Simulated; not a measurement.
# ScI3Sn, r2SCAN: a self-consistent calculation at fixed positions

Program: an electronic-structure code (development build), plane waves with its own PAW datasets. The cell is a known structure type with other elements put in, at an estimated volume. It was generated, and needn't be a real material.

## Input

Lengths are in Å, energies in eV and positions fractional. Keys for the starting density, mixing and convergence are left out.

```yaml
crystal:
  lattice:
    - [5.920097, 0.0, 0.0]
    - [0.0, 5.920097, 0.0]
    - [0.0, 0.0, 5.920097]
  atoms:
    - { symbol: Sc, position: [0.0, 0.0, 0.0] }
    - { symbol: I, position: [0.0, 0.5, 0.5] }
    - { symbol: I, position: [0.5, 0.0, 0.5] }
    - { symbol: I, position: [0.5, 0.5, 0.0] }
    - { symbol: Sn, position: [0.5, 0.5, 0.5] }
kpoints:
  mp_grid: { grid: [3, 3, 3], shift: [0.5, 0.5, 0.5] }
magnetization:
  spin_polarized: false
scf:
  occupations: { method: fermi_dirac }
  lower_state_search: "off"
hamiltonian:
  pseudopotentials: { kind: paw }
  xc: r2scan
basis:
  ecutwfc: 500
```

## Result

- Free energy: -30762.2193 eV per cell, -6152.4439 eV per atom (its zero depends on the PAW datasets)
- Energy extrapolated to zero smearing: -30762.0401 eV per cell
- Valence electrons: 76
- k-points at the start of the run: 4
- Spin: not polarised

Electrons near each atom are the smooth valence density's integral over a sphere (radii in Å: Sc 1.40, I 1.40, Sn 1.40). The spheres may overlap, only waves up to 11 Å⁻¹ are summed, and the values aren't ionic charges.

| Atom | Electrons |
|---|---|
| Sc 1 | 9.13 |
| I 2 | 15.10 |
| I 3 | 15.10 |
| I 4 | 15.10 |
| Sn 5 | 12.17 |

Long-wave Fourier components of the smooth valence density, as its integral over the cell times exp(-iG·r), in electrons:

| h k l | d, Å | Re | Im |
|---|---|---|---|
| 0 0 1 | 5.920 | -17.4 | 0.00 |
| 0 1 0 | 5.920 | -17.4 | 0.00 |
| 1 0 0 | 5.920 | -17.4 | 0.00 |
| 0 1 1 | 4.186 | 5.07 | 0.00 |
| 0 1 -1 | 4.186 | 5.07 | 0.00 |
| 1 0 1 | 4.186 | 5.07 | 0.00 |
| 1 0 -1 | 4.186 | 5.07 | 0.00 |
| 1 1 0 | 4.186 | 5.07 | 0.00 |
| 1 -1 0 | 4.186 | 5.07 | 0.00 |
| 1 1 1 | 3.418 | 31.5 | 0.00 |
| 1 1 -1 | 3.418 | 31.5 | 0.00 |
| 1 -1 1 | 3.418 | 31.5 | 0.00 |
| 1 -1 -1 | 3.418 | 31.5 | 0.00 |
| 0 0 2 | 2.960 | 44.3 | 0.00 |

This state isn't known to be the ground state.
